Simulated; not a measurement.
# Gd3Hg7Ag2, PBE: a self-consistent calculation at fixed positions

Program: an electronic-structure code (development build), plane waves with its own PAW datasets. The cell is a known structure type with other elements put in, then strained and with its atoms displaced. It was generated, and needn't be a real material.

## Input

Lengths are in Å, energies in eV and positions fractional. Keys for the starting density, mixing and convergence are left out.

```yaml
crystal:
  lattice:
    - [3.068715, 5.389151, 0.01645]
    - [-2.994913, 5.346541, -0.013165]
    - [0.022183, -3.575565, 9.61347]
  atoms:
    - { symbol: Gd, position: [0.998863, 0.003046, 0.012856] }
    - { symbol: Gd, position: [0.145004, 0.12596, 0.428922] }
    - { symbol: Gd, position: [0.875083, 0.86509, 0.574525] }
    - { symbol: Hg, position: [0.592513, 0.09419, 0.255582] }
    - { symbol: Hg, position: [0.587685, 0.590198, 0.257951] }
    - { symbol: Hg, position: [0.072723, 0.576687, 0.25354] }
    - { symbol: Hg, position: [0.420228, 0.903285, 0.742443] }
    - { symbol: Hg, position: [0.909901, 0.414424, 0.748231] }
    - { symbol: Hg, position: [0.419824, 0.419828, 0.750901] }
    - { symbol: Hg, position: [0.503333, 0.498597, 0.492161] }
    - { symbol: Ag, position: [0.340158, 0.343345, 0.007294] }
    - { symbol: Ag, position: [0.661574, 0.677796, 0.995575] }
kpoints:
  mp_grid: { grid: [4, 4, 2], shift: [0.5, 0.0, 0.5] }
magnetization:
  spin_polarized: false
scf:
  occupations: { method: fermi_dirac }
  lower_state_search: "off"
hamiltonian:
  pseudopotentials: { kind: paw }
  xc: pbe
basis:
  ecutwfc: 420
```

## Result

- Free energy: -139853.5995 eV per cell, -11654.4666 eV per atom (its zero depends on the PAW datasets)
- Energy extrapolated to zero smearing: -139852.1977 eV per cell
- Valence electrons: 232
- k-points at the start of the run: 16
- Spin: not polarised

Electrons near each atom are the smooth valence density's integral over a sphere (radii in Å: Gd 1.40, Hg 1.40, Ag 1.40). The spheres may overlap, only waves up to 11 Å⁻¹ are summed, and the values aren't ionic charges.

| Atom | Electrons |
|---|---|
| Gd 1 | 15.69 |
| Gd 2 | 15.76 |
| Gd 3 | 15.76 |
| Hg 4 | 18.60 |
| Hg 5 | 18.60 |
| Hg 6 | 18.59 |
| Hg 7 | 18.59 |
| Hg 8 | 18.58 |
| Hg 9 | 18.57 |
| Hg 10 | 18.64 |
| Ag 11 | 17.95 |
| Ag 12 | 17.97 |

Long-wave Fourier components of the smooth valence density, as its integral over the cell times exp(-iG·r), in electrons:

| h k l | d, Å | Re | Im |
|---|---|---|---|
| 0 0 1 | 9.614 | 0.90 | -2.28 |
| 1 1 -1 | 5.276 | -33.1 | 0.57 |
| 1 0 0 | 5.231 | -29.5 | 2.78 |
| 0 1 0 | 5.156 | -29.5 | 1.52 |
| 1 1 0 | 5.031 | -2.09 | -1.07 |
| 1 0 -1 | 4.970 | -9.25 | 2.05 |
| 0 1 -1 | 4.945 | -6.99 | 0.31 |
| 0 0 2 | 4.807 | -19.1 | 0.18 |
| 1 1 -2 | 4.304 | 5.88 | 2.39 |
| 1 0 1 | 4.294 | 4.84 | -0.67 |
| 0 1 1 | 4.227 | 1.31 | -0.52 |
| 1 1 1 | 3.930 | 2.79 | 3.20 |
| 0 1 -2 | 3.898 | 7.69 | 5.35 |
| 1 0 -2 | 3.890 | 5.68 | 1.64 |

This state isn't known to be the ground state.
